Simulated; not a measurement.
# Ga3Ni5, BLYP: a self-consistent calculation at fixed positions

Program: an electronic-structure code (development build), plane waves with its own PAW datasets. The cell is a slab in vacuum. It was generated, and needn't be a real material.

## Input

Lengths are in Å, energies in eV and positions fractional. Keys for the starting density, mixing and convergence are left out.

```yaml
crystal:
  lattice:
    - [5.00299, 0.0, 0.0]
    - [0.032524, -3.76255, 0.0]
    - [0.0, 0.0, 14.99897]
  atoms:
    - { symbol: Ga, position: [0.327037, 0.503752, 0.236038] }
    - { symbol: Ga, position: [0.763978, 0.531168, 0.037356] }
    - { symbol: Ga, position: [0.969173, 0.056156, 0.106176] }
    - { symbol: Ni, position: [0.280676, 0.453141, 0.028564] }
    - { symbol: Ni, position: [0.795233, 0.495618, 0.221215] }
    - { symbol: Ni, position: [0.650182, 0.959246, 0.279313] }
    - { symbol: Ni, position: [0.54326, 0.029623, 0.144314] }
    - { symbol: Ni, position: [0.092033, 0.014495, 0.276454] }
kpoints:
  mp_grid: { grid: [4, 5, 1], shift: [0.5, 0.5, 0.0] }
magnetization:
  spin_polarized: false
scf:
  occupations: { method: methfessel_paxton, width: 0.0182 }
  lower_state_search: "off"
hamiltonian:
  pseudopotentials: { kind: paw }
  xc: blyp
basis:
  ecutwfc: 420
```

## Result

- Free energy: -40616.6177 eV per cell, -5077.0772 eV per atom (its zero depends on the PAW datasets)
- Energy extrapolated to zero smearing: -40616.6175 eV per cell
- Valence electrons: 129
- k-points at the start of the run: 10
- Spin: not polarised

Electrons near each atom are the smooth valence density's integral over a sphere (radii in Å: Ga 1.40, Ni 1.38). The spheres may overlap, only waves up to 11 Å⁻¹ are summed, and the values aren't ionic charges.

| Atom | Electrons |
|---|---|
| Ga 1 | 12.40 |
| Ga 2 | 12.19 |
| Ga 3 | 12.43 |
| Ni 4 | 17.35 |
| Ni 5 | 18.14 |
| Ni 6 | 18.15 |
| Ni 7 | 18.03 |
| Ni 8 | 17.78 |

Long-wave Fourier components of the smooth valence density, as its integral over the cell times exp(-iG·r), in electrons:

| h k l | d, Å | Re | Im |
|---|---|---|---|
| 0 0 1 | 14.999 | 49.0 | -93.2 |
| 0 0 2 | 7.500 | -34.5 | -36.3 |
| 1 0 0 | 5.003 | -3.33 | 11.6 |
| 0 0 3 | 5.000 | 7.86 | 20.2 |
| 1 0 1 | 4.746 | 10.7 | 3.01 |
| 1 0 -1 | 4.746 | -17.1 | -1.92 |
| 1 0 2 | 4.162 | 8.34 | -8.39 |
| 1 0 -2 | 4.162 | -6.25 | -19.0 |
| 0 1 0 | 3.763 | 4.20 | -6.43 |
| 0 0 4 | 3.750 | 38.6 | -21.5 |
| 0 1 1 | 3.650 | -18.0 | -23.7 |
| 0 1 -1 | 3.650 | -13.2 | 9.17 |
| 1 0 3 | 3.536 | 3.15 | -11.4 |
| 1 0 -3 | 3.536 | 11.9 | -12.3 |

This state isn't known to be the ground state.
